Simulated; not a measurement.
# Mo6Sn2, PBE: a self-consistent calculation at fixed positions

Program: an electronic-structure code (development build), plane waves with its own PAW datasets. The cell matches entry 1521796 of the Crystallography Open Database, at 0.976 times its volume per atom.

## Input

Lengths are in Å, energies in eV and positions fractional. Keys for the starting density, mixing and convergence are left out.

```yaml
crystal:
  lattice:
    - [5.052675, 0.0, 0.0]
    - [0.0, 5.052675, 0.0]
    - [0.0, 0.0, 5.052675]
  atoms:
    - { symbol: Mo, position: [0.25, 0.0, 0.5] }
    - { symbol: Mo, position: [0.5, 0.75, 0.0] }
    - { symbol: Mo, position: [0.75, 0.0, 0.5] }
    - { symbol: Mo, position: [0.5, 0.25, 0.0] }
    - { symbol: Mo, position: [0.0, 0.5, 0.75] }
    - { symbol: Mo, position: [0.0, 0.5, 0.25] }
    - { symbol: Sn, position: [0.0, 0.0, 0.0] }
    - { symbol: Sn, position: [0.5, 0.5, 0.5] }
kpoints:
  mp_grid: { grid: [4, 4, 4], shift: [0.5, 0.5, 0.5] }
magnetization:
  spin_polarized: false
scf:
  occupations: { method: fermi_dirac }
  lower_state_search: "off"
hamiltonian:
  pseudopotentials: { kind: paw }
  xc: pbe
basis:
  ecutwfc: 420
```

## Result

- Free energy: -41784.0552 eV per cell, -5223.0069 eV per atom (its zero depends on the PAW datasets)
- Energy extrapolated to zero smearing: -41783.9952 eV per cell
- Valence electrons: 112
- k-points at the start of the run: 4
- Spin: not polarised

Electrons near each atom are the smooth valence density's integral over a sphere (radii in Å: Mo 1.40, Sn 1.40). The spheres may overlap, only waves up to 11 Å⁻¹ are summed, and the values aren't ionic charges.

| Atom | Electrons |
|---|---|
| Mo 1 | 12.86 |
| Mo 2 | 12.86 |
| Mo 3 | 12.86 |
| Mo 4 | 12.86 |
| Mo 5 | 12.86 |
| Mo 6 | 12.86 |
| Sn 7 | 12.78 |
| Sn 8 | 12.78 |

Long-wave Fourier components of the smooth valence density, as its integral over the cell times exp(-iG·r), in electrons:

| h k l | d, Å | Re | Im |
|---|---|---|---|
| 0 1 1 | 3.573 | 0.52 | 0.00 |
| 0 1 -1 | 3.573 | 0.52 | 0.00 |
| 1 0 1 | 3.573 | 0.52 | 0.00 |
| 1 0 -1 | 3.573 | 0.52 | 0.00 |
| 1 1 0 | 3.573 | 0.52 | 0.00 |
| 1 -1 0 | 3.573 | 0.52 | 0.00 |
| 0 0 2 | 2.526 | 26.5 | 0.00 |
| 0 2 0 | 2.526 | 26.5 | 0.00 |
| 2 0 0 | 2.526 | 26.5 | 0.00 |
| 0 1 2 | 2.260 | 21.2 | 0.00 |
| 0 1 -2 | 2.260 | 21.2 | 0.00 |
| 0 2 1 | 2.260 | -21.2 | 0.00 |
| 0 2 -1 | 2.260 | -21.2 | 0.00 |
| 1 0 2 | 2.260 | -21.2 | 0.00 |

This state isn't known to be the ground state.
